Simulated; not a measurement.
# Hf2Al4C5, a composed functional: a self-consistent calculation at fixed positions

Program: an electronic-structure code (development build), plane waves with its own PAW datasets. The cell is a known structure type with other elements put in, then strained and with its atoms displaced. It was generated, and needn't be a real material.

## Input

Lengths are in Å, energies in eV and positions fractional. Keys for the starting density, mixing and convergence are left out.

```yaml
crystal:
  lattice:
    - [3.293826, 0.008085, -0.009701]
    - [-1.639911, 2.80794, 0.032411]
    - [-1.684444, 1.064054, 13.748966]
  atoms:
    - { symbol: Hf, position: [0.618735, 0.357916, 0.890782] }
    - { symbol: Al, position: [0.158381, 0.816499, 0.529315] }
    - { symbol: Al, position: [0.348849, 0.657868, 0.060466] }
    - { symbol: C, position: [0.003574, 0.978609, 0.998916] }
    - { symbol: C, position: [0.268488, 0.744005, 0.794896] }
    - { symbol: Al, position: [0.053484, 0.926151, 0.209763] }
    - { symbol: Hf, position: [0.899981, 0.120031, 0.695322] }
    - { symbol: C, position: [0.530436, 0.480456, 0.589637] }
    - { symbol: C, position: [0.388109, 0.587663, 0.198368] }
    - { symbol: Al, position: [0.466065, 0.558616, 0.348679] }
    - { symbol: C, position: [0.10412, 0.874199, 0.383222] }
kpoints:
  mp_grid: { grid: [6, 6, 2], shift: [0.5, 0.0, 0.5] }
magnetization:
  spin_polarized: false
scf:
  occupations: { method: fermi_dirac }
  lower_state_search: "off"
hamiltonian:
  pseudopotentials: { kind: paw }
  xc: { exchange: { rpbe: 0.6, rpw86: 0.4 }, correlation: pbe }
basis:
  ecutwfc: 420
```

## Result

- Free energy: -34957.7852 eV per cell, -3177.9805 eV per atom (its zero depends on the PAW datasets)
- Energy extrapolated to zero smearing: -34957.7506 eV per cell
- Valence electrons: 84
- k-points at the start of the run: 36
- Spin: not polarised

Electrons near each atom are the smooth valence density's integral over a sphere (radii in Å: Hf 1.40, Al 1.40, C 1.06). The spheres may overlap, only waves up to 11 Å⁻¹ are summed, and the values aren't ionic charges.

| Atom | Electrons |
|---|---|
| Hf 1 | 24.23 |
| Al 2 | 2.81 |
| Al 3 | 3.04 |
| C 4 | 3.96 |
| C 5 | 3.95 |
| Al 6 | 3.29 |
| Hf 7 | 24.22 |
| C 8 | 3.97 |
| C 9 | 4.31 |
| Al 10 | 3.21 |
| C 11 | 4.07 |

Long-wave Fourier components of the smooth valence density, as its integral over the cell times exp(-iG·r), in electrons:

| h k l | d, Å | Re | Im |
|---|---|---|---|
| 0 0 1 | 13.733 | 10.0 | 34.0 |
| 0 0 2 | 6.866 | -13.1 | 7.11 |
| 0 0 3 | 4.578 | 8.53 | 8.29 |
| 0 0 4 | 3.433 | -13.1 | 23.4 |
| 1 0 0 | 2.842 | 1.01 | 15.4 |
| 1 -1 -1 | 2.832 | 1.95 | -14.9 |
| 1 0 -1 | 2.820 | 5.23 | 0.92 |
| 1 -1 0 | 2.804 | 5.54 | -1.08 |
| 0 1 0 | 2.801 | 1.11 | -18.0 |
| 0 1 1 | 2.793 | 9.63 | -1.48 |
| 1 0 1 | 2.749 | -28.5 | 8.84 |
| 0 0 5 | 2.747 | -20.7 | -4.40 |
| 1 -1 -2 | 2.745 | -27.5 | -12.5 |
| 0 1 -1 | 2.699 | -28.5 | -10.0 |

This state isn't known to be the ground state.
